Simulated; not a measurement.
# In2Yb2, PBE: a self-consistent calculation at fixed positions

Program: an electronic-structure code (development build), plane waves with its own PAW datasets. The cell is a crystal's, with a point defect. It was generated, and needn't be a real material.

## Input

Lengths are in Å, energies in eV and positions fractional. Keys for the starting density, mixing and convergence are left out.

```yaml
crystal:
  lattice:
    - [7.296905, -0.055306, -0.00265]
    - [-0.027653, 3.716273, 0.028614]
    - [-0.001325, 0.028614, 3.63187]
  atoms:
    - { symbol: In, position: [0.248188, 0.509161, 0.499263] }
    - { symbol: Yb, position: [0.739145, 0.480376, 0.539737] }
    - { symbol: Yb, position: [0.01081, 0.01767, 0.964529] }
    - { symbol: In, position: [0.508584, 0.993632, 0.00431] }
kpoints:
  mp_grid: { grid: [3, 5, 5], shift: [0.5, 0.5, 0.5] }
magnetization:
  spin_polarized: true
scf:
  occupations: { method: fermi_dirac }
hamiltonian:
  pseudopotentials: { kind: paw }
  xc: pbe
basis:
  ecutwfc: 420
```

## Result

- Free energy: -38785.9734 eV per cell, -9696.4934 eV per atom (its zero depends on the PAW datasets)
- Energy extrapolated to zero smearing: -38785.8783 eV per cell
- Valence electrons: 74
- k-points at the start of the run: 38
- Spin: collinear, with every site's spin moment under 0.01 μB

Electrons near each atom are the smooth valence density's integral over a sphere (radii in Å: In 1.40, Yb 1.40). The spheres may overlap, only waves up to 11 Å⁻¹ are summed, and the values aren't ionic charges.

| Atom | Electrons |
|---|---|
| In 1 | 11.51 |
| Yb 2 | 22.18 |
| Yb 3 | 22.16 |
| In 4 | 11.53 |

Long-wave Fourier components of the smooth valence density, as the integral over the cell of the density times exp(-iG·r), in electrons:

| h k l | d, Å | Re | Im |
|---|---|---|---|
| 1 0 0 | 7.296 | 9.10 | 9.59 |
| 0 1 0 | 3.716 | 0.03 | -3.43 |
| 2 0 0 | 3.648 | -0.05 | -6.17 |
| 0 0 1 | 3.631 | 0.11 | 8.23 |
| 1 -1 0 | 3.331 | 7.62 | -7.60 |
| 1 1 0 | 3.291 | 12.5 | -11.8 |
| 1 0 -1 | 3.252 | 13.7 | -12.9 |
| 1 0 1 | 3.250 | 5.66 | -5.48 |
| 2 -1 0 | 2.623 | 43.2 | -0.62 |
| 0 1 1 | 2.618 | 43.0 | -0.48 |
| 2 1 0 | 2.584 | 41.8 | -0.48 |
| 0 1 -1 | 2.577 | 40.8 | 0.57 |
| 2 0 -1 | 2.575 | 40.6 | -0.02 |
| 2 0 1 | 2.573 | 42.4 | -1.08 |

This state isn't known to be the ground state.
